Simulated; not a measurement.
# Ge2Ag2Ba, PBE: a self-consistent calculation at fixed positions

Program: an electronic-structure code (development build), plane waves with its own PAW datasets. The cell matches entry 7209360 of the Crystallography Open Database, at 0.994 times its volume per atom.

## Input

Lengths are in Å, energies in eV and positions fractional. Keys for the starting density, mixing and convergence are left out.

```yaml
crystal:
  lattice:
    - [0.0, 4.570649, 0.0]
    - [4.570649, 0.0, 0.0]
    - [2.285324, 2.285324, -5.334087]
  atoms:
    - { symbol: Ge, position: [0.38, 0.38, 0.24] }
    - { symbol: Ge, position: [0.62, 0.62, 0.76] }
    - { symbol: Ag, position: [0.75, 0.25, 0.5] }
    - { symbol: Ag, position: [0.25, 0.75, 0.5] }
    - { symbol: Ba, position: [0.0, 0.0, 0.0] }
kpoints:
  mp_grid: { grid: [4, 4, 4], shift: [0.0, 0.0, 0.5] }
magnetization:
  spin_polarized: false
scf:
  occupations: { method: methfessel_paxton, width: 0.0966 }
  lower_state_search: "off"
hamiltonian:
  pseudopotentials: { kind: paw }
  xc: pbe
basis:
  ecutwfc: 420
```

## Result

- Free energy: -29722.2365 eV per cell, -5944.4473 eV per atom (its zero depends on the PAW datasets)
- Energy extrapolated to zero smearing: -29722.2371 eV per cell
- Valence electrons: 76
- k-points at the start of the run: 11
- Spin: not polarised

Electrons near each atom are the smooth valence density's integral over a sphere (radii in Å: Ge 1.40, Ag 1.40, Ba 1.40). The spheres may overlap, only waves up to 11 Å⁻¹ are summed, and the values aren't ionic charges.

| Atom | Electrons |
|---|---|
| Ge 1 | 12.98 |
| Ge 2 | 12.98 |
| Ag 3 | 18.16 |
| Ag 4 | 18.16 |
| Ba 5 | 7.40 |

Long-wave Fourier components of the smooth valence density, as its integral over the cell times exp(-iG·r), in electrons:

| h k l | d, Å | Re | Im |
|---|---|---|---|
| 0 0 1 | 5.334 | -24.7 | 0.00 |
| 0 1 0 | 4.201 | -11.0 | 0.00 |
| 0 1 1 | 4.201 | -11.0 | 0.00 |
| 1 0 0 | 4.201 | -11.0 | 0.00 |
| 1 0 1 | 4.201 | -11.0 | 0.00 |
| 1 1 1 | 3.232 | -2.57 | 0.00 |
| 1 -1 0 | 3.232 | -2.57 | 0.00 |
| 0 1 -1 | 2.807 | 14.8 | 0.00 |
| 1 0 -1 | 2.807 | 14.8 | 0.00 |
| 0 1 2 | 2.807 | 14.8 | 0.00 |
| 1 0 2 | 2.807 | 14.8 | 0.00 |
| 1 1 2 | 2.764 | 27.7 | 0.00 |
| 1 1 0 | 2.764 | 27.7 | 0.00 |
| 1 -1 1 | 2.764 | 27.7 | 0.00 |

This state isn't known to be the ground state.
